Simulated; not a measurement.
# Dy4B8C8, a composed functional: a self-consistent calculation at fixed positions

Program: an electronic-structure code (development build), plane waves with its own PAW datasets. The cell is a crystal's, with a point defect. It was generated, and needn't be a real material.

## Input

Lengths are in Å, energies in eV and positions fractional. Keys for the starting density, mixing and convergence are left out.

```yaml
crystal:
  lattice:
    - [5.292534, 0.014987, -0.008179]
    - [0.009542, 5.078642, 3.522025]
    - [-0.020432, -5.037324, 3.459956]
  atoms:
    - { symbol: Dy, position: [0.002651, 0.006956, 0.015436] }
    - { symbol: Dy, position: [0.007927, 0.497851, 0.511253] }
    - { symbol: Dy, position: [0.496065, 0.744943, 0.248592] }
    - { symbol: Dy, position: [0.522695, 0.249255, 0.738037] }
    - { symbol: B, position: [0.351466, 0.184033, 0.326229] }
    - { symbol: B, position: [0.36678, 0.685923, 0.82308] }
    - { symbol: B, position: [0.152754, 0.416685, 0.069118] }
    - { symbol: B, position: [0.147197, 0.944485, 0.57284] }
    - { symbol: B, position: [0.626085, 0.326371, 0.189432] }
    - { symbol: B, position: [0.626965, 0.820522, 0.696405] }
    - { symbol: C, position: [0.85175, 0.075768, 0.434042] }
    - { symbol: B, position: [0.861023, 0.567067, 0.954532] }
    - { symbol: B, position: [0.161128, 0.070283, 0.3977] }
    - { symbol: C, position: [0.182426, 0.573459, 0.927597] }
    - { symbol: C, position: [0.330267, 0.33672, 0.181237] }
    - { symbol: C, position: [0.360902, 0.821862, 0.665495] }
    - { symbol: C, position: [0.842247, 0.415754, 0.094003] }
    - { symbol: C, position: [0.81754, 0.939236, 0.597738] }
    - { symbol: C, position: [0.646348, 0.169245, 0.325203] }
    - { symbol: C, position: [0.653417, 0.658936, 0.812657] }
kpoints:
  mp_grid: { grid: [4, 3, 3], shift: [0.5, 0.0, 0.0] }
magnetization:
  spin_polarized: false
scf:
  occupations: { method: fermi_dirac }
  lower_state_search: "off"
hamiltonian:
  pseudopotentials: { kind: paw }
  xc:
    exchange: { pbe: { weight: 1.0, kappa: 0.702, mu: 0.2005 } }
    correlation: pbe
basis:
  ecutwfc: 420
```

## Result

- Free energy: -45542.7366 eV per cell, -2277.1368 eV per atom (its zero depends on the PAW datasets)
- Energy extrapolated to zero smearing: -45541.3749 eV per cell
- Valence electrons: 136
- k-points at the start of the run: 18
- Spin: not polarised

Electrons near each atom are the smooth valence density's integral over a sphere (radii in Å: Dy 1.40, B 1.15, C 1.06). The spheres may overlap, only waves up to 11 Å⁻¹ are summed, and the values aren't ionic charges.

| Atom | Electrons |
|---|---|
| Dy 1 | 18.16 |
| Dy 2 | 18.11 |
| Dy 3 | 18.18 |
| Dy 4 | 18.20 |
| B 5 | 4.28 |
| B 6 | 4.33 |
| B 7 | 4.31 |
| B 8 | 3.63 |
| B 9 | 4.19 |
| B 10 | 4.60 |
| C 11 | 4.38 |
| B 12 | 3.78 |
| B 13 | 4.12 |
| C 14 | 4.39 |
| C 15 | 4.67 |
| C 16 | 4.59 |
| C 17 | 4.48 |
| C 18 | 4.33 |
| C 19 | 4.53 |
| C 20 | 4.51 |

Long-wave Fourier components of the smooth valence density, as its integral over the cell times exp(-iG·r), in electrons:

| h k l | d, Å | Re | Im |
|---|---|---|---|
| 0 1 0 | 5.779 | -0.66 | -1.87 |
| 0 0 1 | 5.714 | -1.29 | -1.04 |
| 1 0 0 | 5.292 | -1.77 | 1.80 |
| 0 1 -1 | 5.058 | 0.39 | 2.68 |
| 1 1 0 | 3.904 | 3.63 | 0.11 |
| 1 -1 0 | 3.901 | -2.41 | 4.60 |
| 1 0 -1 | 3.894 | 4.30 | -0.16 |
| 1 0 1 | 3.871 | -1.10 | -2.76 |
| 1 1 -1 | 3.667 | 44.1 | -2.20 |
| 1 -1 1 | 3.646 | 45.3 | -4.46 |
| 0 1 1 | 3.491 | 20.2 | -0.14 |
| 0 2 -1 | 3.051 | 0.97 | -0.49 |
| 0 1 -2 | 3.022 | 1.52 | -0.68 |
| 1 -1 -1 | 2.918 | 2.24 | 3.35 |

This state isn't known to be the ground state.
